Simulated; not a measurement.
# Te2Ru3, r2SCAN with spin-orbit coupling: a self-consistent calculation at fixed positions

Program: an electronic-structure code (development build), plane waves with its own PAW datasets. The cell is a known structure type with other elements put in, at an estimated volume. It was generated, and needn't be a real material.

## Input

Lengths are in Å, energies in eV and positions fractional. Keys for the starting density, mixing and convergence are left out.

```yaml
crystal:
  lattice:
    - [4.641209, 0.0, 0.0]
    - [-0.052651, 4.640913, 0.0]
    - [-0.052651, -0.053253, 4.640607]
  atoms:
    - { symbol: Te, position: [0.25, 0.25, 0.25] }
    - { symbol: Te, position: [0.75, 0.75, 0.75] }
    - { symbol: Ru, position: [0.5, 0.25, 0.75] }
    - { symbol: Ru, position: [0.75, 0.5, 0.25] }
    - { symbol: Ru, position: [0.25, 0.75, 0.5] }
kpoints:
  mp_grid: { grid: [4, 4, 4], shift: [0.0, 0.0, 0.0] }
magnetization:
  noncollinear: true
  spin_orbit: true
scf:
  occupations: { method: fermi_dirac }
hamiltonian:
  pseudopotentials: { kind: paw_fr }
  xc: r2scan
basis:
  ecutwfc: 500
```

## Result

- Free energy: -31617.5270 eV per cell, -6323.5054 eV per atom (its zero depends on the PAW datasets)
- Energy extrapolated to zero smearing: -31617.4341 eV per cell
- Valence electrons: 80
- k-points at the start of the run: 13
- Spin: spinor wavefunctions, with every site's spin moment under 0.01 μB

Electrons near each atom are the smooth valence density's integral over a sphere (radii in Å: Te 1.40, Ru 1.40). The spheres may overlap, only waves up to 11 Å⁻¹ are summed, and the values aren't ionic charges.

| Atom | Electrons |
|---|---|
| Te 1 | 14.45 |
| Te 2 | 14.45 |
| Ru 3 | 15.33 |
| Ru 4 | 15.33 |
| Ru 5 | 15.33 |

Long-wave Fourier components of the smooth valence density, as its integral over the cell times exp(-iG·r), in electrons:

| h k l | d, Å | Re | Im |
|---|---|---|---|
| 0 1 0 | 4.641 | -12.8 | 0.00 |
| 0 0 1 | 4.641 | -12.8 | 0.00 |
| 1 0 0 | 4.641 | -12.8 | 0.00 |
| 0 1 -1 | 3.300 | 9.64 | -20.9 |
| 1 -1 0 | 3.300 | 9.64 | -20.9 |
| 1 0 -1 | 3.300 | 9.64 | 20.9 |
| 1 1 0 | 3.263 | -9.57 | 0.00 |
| 0 1 1 | 3.263 | -9.57 | 0.00 |
| 1 0 1 | 3.263 | -9.57 | 0.00 |
| 1 -1 1 | 2.690 | 8.63 | 0.00 |
| 1 1 -1 | 2.690 | 8.63 | 0.00 |
| 1 -1 -1 | 2.690 | 8.63 | 0.00 |
| 1 1 1 | 2.649 | -25.6 | 0.00 |
| 0 2 0 | 2.320 | -21.7 | 0.00 |

This state isn't known to be the ground state.
